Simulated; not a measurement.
# I6Si2, PBE: a self-consistent calculation at fixed positions

Program: an electronic-structure code (development build), plane waves with its own PAW datasets. The cell is strained, with displaced atoms. It was generated, and needn't be a real material.

## Input

Lengths are in Å, energies in eV and positions fractional. Keys for the starting density, mixing and convergence are left out.

```yaml
crystal:
  lattice:
    - [7.274091, -0.040246, 0.083778]
    - [-3.6719, 6.326855, -0.104483]
    - [-3.562099, 2.047686, 7.543857]
  atoms:
    - { symbol: I, position: [0.758422, 0.89986, 0.258403] }
    - { symbol: I, position: [0.087311, 0.575693, 0.25309] }
    - { symbol: I, position: [0.419322, 0.245669, 0.282599] }
    - { symbol: I, position: [0.229302, 0.096129, 0.735576] }
    - { symbol: I, position: [0.906665, 0.398358, 0.75315] }
    - { symbol: I, position: [0.591683, 0.754305, 0.736412] }
    - { symbol: Si, position: [0.057267, 0.95807, 0.174731] }
    - { symbol: Si, position: [0.943273, 0.058983, 0.840451] }
kpoints:
  mp_grid: { grid: [3, 3, 3], shift: [0.5, 0.0, 0.0] }
magnetization:
  spin_polarized: false
scf:
  occupations: { method: fermi_dirac }
  lower_state_search: "off"
hamiltonian:
  pseudopotentials: { kind: paw }
  xc: pbe
basis:
  ecutwfc: 420
```

## Result

- Free energy: -46351.4975 eV per cell, -5793.9372 eV per atom (its zero depends on the PAW datasets)
- Energy extrapolated to zero smearing: -46351.4975 eV per cell
- Valence electrons: 110
- k-points at the start of the run: 14
- Spin: not polarised

Electrons near each atom are the smooth valence density's integral over a sphere (radii in Å: I 1.40, Si 1.40). The spheres may overlap, only waves up to 11 Å⁻¹ are summed, and the values aren't ionic charges.

| Atom | Electrons |
|---|---|
| I 1 | 15.15 |
| I 2 | 15.03 |
| I 3 | 15.08 |
| I 4 | 15.11 |
| I 5 | 15.12 |
| I 6 | 15.08 |
| Si 7 | 3.33 |
| Si 8 | 3.42 |

Long-wave Fourier components of the smooth valence density, as its integral over the cell times exp(-iG·r), in electrons:

| h k l | d, Å | Re | Im |
|---|---|---|---|
| 0 0 1 | 7.604 | -3.44 | 0.08 |
| 0 1 0 | 6.108 | 5.20 | -1.99 |
| 1 0 0 | 6.062 | 7.56 | 1.39 |
| 1 -1 -1 | 6.053 | 4.48 | 0.85 |
| 1 -1 0 | 5.605 | 8.17 | 2.02 |
| 0 1 1 | 5.473 | 5.33 | 2.77 |
| 1 0 -1 | 5.472 | 8.84 | 0.72 |
| 0 1 -1 | 4.271 | -3.81 | 0.18 |
| 1 0 1 | 4.240 | 2.19 | 2.34 |
| 1 -1 -2 | 4.176 | -5.87 | -1.86 |
| 0 0 2 | 3.802 | -72.0 | 2.94 |
| 1 -1 1 | 3.754 | -5.45 | 2.81 |
| 1 0 -2 | 3.672 | -3.36 | 0.15 |
| 0 1 2 | 3.663 | 4.46 | -0.84 |

This state isn't known to be the ground state.
